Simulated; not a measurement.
# GeAs, a composed functional: a self-consistent calculation at fixed positions

Program: an electronic-structure code (development build), plane waves with its own PAW datasets. The cell is a known structure type with other elements put in, at an estimated volume. It was generated, and needn't be a real material.

## Input

Lengths are in Å, energies in eV and positions fractional. Keys for the starting density, mixing and convergence are left out.

```yaml
crystal:
  lattice:
    - [0.0, 2.856951, 2.856951]
    - [2.856951, 0.0, 2.856951]
    - [2.856951, 2.856951, 0.0]
  atoms:
    - { symbol: Ge, position: [0.0, 0.0, 0.0] }
    - { symbol: As, position: [0.25, 0.25, 0.25] }
kpoints:
  mp_grid: { grid: [6, 6, 6], shift: [0.0, 0.0, 0.0] }
magnetization:
  spin_polarized: false
scf:
  occupations: { method: fermi_dirac }
  lower_state_search: "off"
hamiltonian:
  pseudopotentials: { kind: paw }
  xc:
    exchange: { pbe: { weight: 1.0, kappa: 0.983, mu: 0.1647 } }
    correlation: { pbe: { weight: 1.0, beta: 0.0883 } }
basis:
  ecutwfc: 420
```

## Result

- Free energy: -9089.2403 eV per cell, -4544.6201 eV per atom (its zero depends on the PAW datasets)
- Energy extrapolated to zero smearing: -9089.2097 eV per cell
- Valence electrons: 29
- k-points at the start of the run: 16
- Spin: not polarised

Electrons near each atom are the smooth valence density's integral over a sphere (radii in Å: Ge 1.40, As 1.40). The spheres may overlap, only waves up to 11 Å⁻¹ are summed, and the values aren't ionic charges.

| Atom | Electrons |
|---|---|
| Ge 1 | 13.02 |
| As 2 | 14.13 |

Long-wave Fourier components of the smooth valence density, as its integral over the cell times exp(-iG·r), in electrons:

| h k l | d, Å | Re | Im |
|---|---|---|---|
| 0 0 1 | 3.299 | 10.1 | -10.6 |
| 0 1 0 | 3.299 | 10.1 | -10.6 |
| 1 0 0 | 3.299 | 10.1 | -10.6 |
| 1 1 1 | 3.299 | 10.1 | 10.6 |
| 0 1 1 | 2.857 | -0.34 | 0.00 |
| 1 0 1 | 2.857 | -0.34 | 0.00 |
| 1 1 0 | 2.857 | -0.34 | 0.00 |
| 0 1 -1 | 2.020 | 14.6 | 0.00 |
| 1 0 -1 | 2.020 | 14.6 | 0.00 |
| 1 1 2 | 2.020 | 14.6 | 0.00 |
| 1 -1 0 | 2.020 | 14.6 | 0.00 |
| 1 2 1 | 2.020 | 14.6 | 0.00 |
| 2 1 1 | 2.020 | 14.6 | 0.00 |
| 0 1 2 | 1.723 | 6.38 | 6.02 |

This state isn't known to be the ground state.
